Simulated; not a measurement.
# Cr8Te8, PBE: a self-consistent calculation at fixed positions

Program: an electronic-structure code (development build), plane waves with its own PAW datasets. The cell is strained, with displaced atoms. It was generated, and needn't be a real material.

## Input

Lengths are in Å, energies in eV and positions fractional. Keys for the starting density, mixing and convergence are left out.

```yaml
crystal:
  lattice:
    - [3.981162, -0.116652, -6.260623]
    - [-4.114731, 6.887869, 0.043893]
    - [4.069427, 0.01338, 6.317197]
  atoms:
    - { symbol: Cr, position: [0.994524, 0.003349, 0.997111] }
    - { symbol: Cr, position: [0.004571, 0.503531, 0.008351] }
    - { symbol: Cr, position: [0.498607, 0.994993, 0.48431] }
    - { symbol: Cr, position: [0.51138, 0.498561, 0.502277] }
    - { symbol: Cr, position: [0.256986, 0.006121, 0.760259] }
    - { symbol: Cr, position: [0.254749, 0.51278, 0.754539] }
    - { symbol: Cr, position: [0.745516, 0.000969, 0.253166] }
    - { symbol: Cr, position: [0.743008, 0.498686, 0.255292] }
    - { symbol: Te, position: [0.045661, 0.344488, 0.304281] }
    - { symbol: Te, position: [0.043752, 0.825907, 0.286647] }
    - { symbol: Te, position: [0.533164, 0.320219, 0.782006] }
    - { symbol: Te, position: [0.556745, 0.839091, 0.791271] }
    - { symbol: Te, position: [0.446356, 0.166412, 0.196487] }
    - { symbol: Te, position: [0.458721, 0.67705, 0.206894] }
    - { symbol: Te, position: [0.976055, 0.175313, 0.711419] }
    - { symbol: Te, position: [0.948971, 0.677012, 0.696589] }
kpoints:
  mp_grid: { grid: [3, 3, 3], shift: [0.0, 0.0, 0.5] }
magnetization:
  spin_polarized: false
scf:
  occupations: { method: fermi_dirac }
  lower_state_search: "off"
hamiltonian:
  pseudopotentials: { kind: paw }
  xc: pbe
basis:
  ecutwfc: 420
```

## Result

- Free energy: -82853.3324 eV per cell, -5178.3333 eV per atom (its zero depends on the PAW datasets)
- Energy extrapolated to zero smearing: -82852.5888 eV per cell
- Valence electrons: 240
- k-points at the start of the run: 14
- Spin: not polarised

Electrons near each atom are the smooth valence density's integral over a sphere (radii in Å: Cr 1.40, Te 1.40). The spheres may overlap, only waves up to 11 Å⁻¹ are summed, and the values aren't ionic charges.

| Atom | Electrons |
|---|---|
| Cr 1 | 13.21 |
| Cr 2 | 13.14 |
| Cr 3 | 13.19 |
| Cr 4 | 13.19 |
| Cr 5 | 13.24 |
| Cr 6 | 13.16 |
| Cr 7 | 13.15 |
| Cr 8 | 13.19 |
| Te 9 | 14.17 |
| Te 10 | 14.17 |
| Te 11 | 14.17 |
| Te 12 | 14.19 |
| Te 13 | 14.22 |
| Te 14 | 14.22 |
| Te 15 | 14.17 |
| Te 16 | 14.21 |

Long-wave Fourier components of the smooth valence density, as its integral over the cell times exp(-iG·r), in electrons:

| h k l | d, Å | Re | Im |
|---|---|---|---|
| 0 1 0 | 6.833 | 1.05 | 1.20 |
| 1 0 -1 | 6.287 | -0.34 | -3.22 |
| 0 1 -1 | 6.131 | 1.35 | -2.01 |
| 1 -1 0 | 6.122 | 0.83 | -0.84 |
| 0 0 1 | 6.079 | -0.54 | -0.98 |
| 1 0 0 | 5.963 | -1.34 | -0.79 |
| 1 -1 -1 | 4.676 | 0.29 | -3.90 |
| 1 1 -1 | 4.579 | 1.30 | 1.48 |
| 1 -1 1 | 4.024 | -0.09 | 5.72 |
| 1 -2 0 | 3.833 | 2.42 | 1.62 |
| 0 2 -1 | 3.808 | -1.72 | 0.28 |
| 0 1 1 | 3.770 | 4.93 | 0.84 |
| 1 1 0 | 3.716 | -4.92 | 0.39 |
| 1 0 -2 | 3.613 | 1.79 | 1.65 |

This state isn't known to be the ground state.
